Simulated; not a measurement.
# RuNa2O4, PBE: a self-consistent calculation at fixed positions

Program: an electronic-structure code (development build), plane waves with its own PAW datasets. The cell is a crystal's, with a point defect. It was generated, and needn't be a real material.

## Input

Lengths are in Å, energies in eV and positions fractional. Keys for the starting density, mixing and convergence are left out.

```yaml
crystal:
  lattice:
    - [4.399966, 2.398974, -0.030169]
    - [-1.547773, 2.539474, -0.053825]
    - [1.488198, 0.698898, 5.270252]
  atoms:
    - { symbol: Ru, position: [0.482946, 0.987216, 0.460818] }
    - { symbol: Na, position: [0.061483, 0.021631, 0.964534] }
    - { symbol: Na, position: [0.479085, 0.607213, 0.047732] }
    - { symbol: O, position: [0.279936, 0.462576, 0.697125] }
    - { symbol: O, position: [0.781454, 0.014605, 0.73147] }
    - { symbol: O, position: [0.28636, 0.136917, 0.27107] }
    - { symbol: O, position: [0.736876, 0.508358, 0.314614] }
kpoints:
  mp_grid: { grid: [4, 6, 4], shift: [0.0, 0.0, 0.5] }
magnetization:
  spin_polarized: false
scf:
  occupations: { method: fermi_dirac }
  lower_state_search: "off"
hamiltonian:
  pseudopotentials: { kind: paw }
  xc: pbe
basis:
  ecutwfc: 420
```

## Result

- Free energy: -11115.7316 eV per cell, -1587.9617 eV per atom (its zero depends on the PAW datasets)
- Energy extrapolated to zero smearing: -11115.6638 eV per cell
- Valence electrons: 58
- k-points at the start of the run: 48
- Spin: not polarised

Electrons near each atom are the smooth valence density's integral over a sphere (radii in Å: Ru 1.40, Na 1.40, O 0.95). The spheres may overlap, only waves up to 11 Å⁻¹ are summed, and the values aren't ionic charges.

| Atom | Electrons |
|---|---|
| Ru 1 | 16.01 |
| Na 2 | 8.70 |
| Na 3 | 9.10 |
| O 4 | 5.64 |
| O 5 | 5.38 |
| O 6 | 5.79 |
| O 7 | 5.64 |

Long-wave Fourier components of the smooth valence density, as the integral over the cell of the density times exp(-iG·r), in electrons:

| h k l | d, Å | Re | Im |
|---|---|---|---|
| 0 0 1 | 5.277 | -2.85 | -3.50 |
| 1 0 0 | 4.791 | -14.6 | -5.07 |
| 1 0 1 | 4.205 | 11.0 | 5.56 |
| 1 0 -1 | 3.125 | 9.82 | -9.80 |
| 0 1 0 | 2.969 | 9.22 | -0.58 |
| 1 0 2 | 2.660 | -8.74 | -1.37 |
| 0 0 2 | 2.639 | 4.29 | 3.73 |
| 0 1 -1 | 2.630 | -4.48 | 0.80 |
| 1 -1 0 | 2.564 | 7.14 | 3.11 |
| 0 1 1 | 2.547 | -4.37 | 4.98 |
| 1 -1 1 | 2.498 | 4.29 | 4.47 |
| 1 1 0 | 2.485 | 0.49 | -5.77 |
| 2 0 1 | 2.467 | 6.10 | -7.48 |
| 2 0 0 | 2.396 | 3.66 | 2.81 |

This state isn't known to be the ground state.
